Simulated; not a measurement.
# Ce2N2, PBEsol: a self-consistent calculation at fixed positions

Program: an electronic-structure code (development build), plane waves with its own PAW datasets. The cell is strained, with displaced atoms. It was generated, and needn't be a real material.

## Input

Lengths are in Å, energies in eV and positions fractional. Keys for the starting density, mixing and convergence are left out.

```yaml
crystal:
  lattice:
    - [-5.007622, 2.505382, 2.503773]
    - [2.503719, 0.000182, 2.503407]
    - [2.503532, 2.504455, 0.000369]
  atoms:
    - { symbol: Ce, position: [0.981918, 0.02471, 0.981737] }
    - { symbol: Ce, position: [0.492453, 0.482097, 0.53588] }
    - { symbol: "N", position: [0.274911, 0.720209, 0.817776] }
    - { symbol: "N", position: [0.748615, 0.228734, 0.203434] }
kpoints:
  mp_grid: { grid: [3, 6, 6], shift: [0.0, 0.5, 0.5] }
magnetization:
  spin_polarized: false
scf:
  occupations: { method: cold, width: 0.025 }
  lower_state_search: "off"
hamiltonian:
  pseudopotentials: { kind: paw }
  xc: pbesol
basis:
  ecutwfc: 420
```

## Result

- Free energy: -13732.4133 eV per cell, -3433.1033 eV per atom (its zero depends on the PAW datasets)
- Energy extrapolated to zero smearing: -13732.4134 eV per cell
- Valence electrons: 34
- k-points at the start of the run: 54
- Spin: not polarised

Electrons near each atom are the smooth valence density's integral over a sphere (radii in Å: Ce 1.40, N 1.02). The spheres may overlap, only waves up to 11 Å⁻¹ are summed, and the values aren't ionic charges.

| Atom | Electrons |
|---|---|
| Ce 1 | 9.52 |
| Ce 2 | 9.57 |
| N 3 | 4.80 |
| N 4 | 4.86 |

Long-wave Fourier components of the smooth valence density, as its integral over the cell times exp(-iG·r), in electrons:

| h k l | d, Å | Re | Im |
|---|---|---|---|
| 1 0 0 | 5.783 | -0.81 | 0.65 |
| 0 0 1 | 3.020 | 2.56 | 1.41 |
| 1 -1 -1 | 3.020 | -1.74 | 0.26 |
| 0 1 0 | 3.019 | -0.23 | -1.26 |
| 2 0 0 | 2.892 | 1.89 | 2.36 |
| 0 1 1 | 2.891 | 2.22 | -1.27 |
| 1 -1 0 | 2.891 | 1.91 | 2.41 |
| 1 0 -1 | 2.891 | 1.94 | 1.21 |
| 1 0 1 | 2.505 | 11.3 | -0.59 |
| 2 -1 -1 | 2.504 | 11.6 | 0.05 |
| 1 1 0 | 2.503 | 12.0 | 0.87 |
| 1 1 1 | 2.298 | 2.11 | 0.37 |
| 2 -1 0 | 2.298 | 0.78 | 0.68 |
| 2 0 -1 | 2.297 | -0.88 | -0.44 |

This state isn't known to be the ground state.
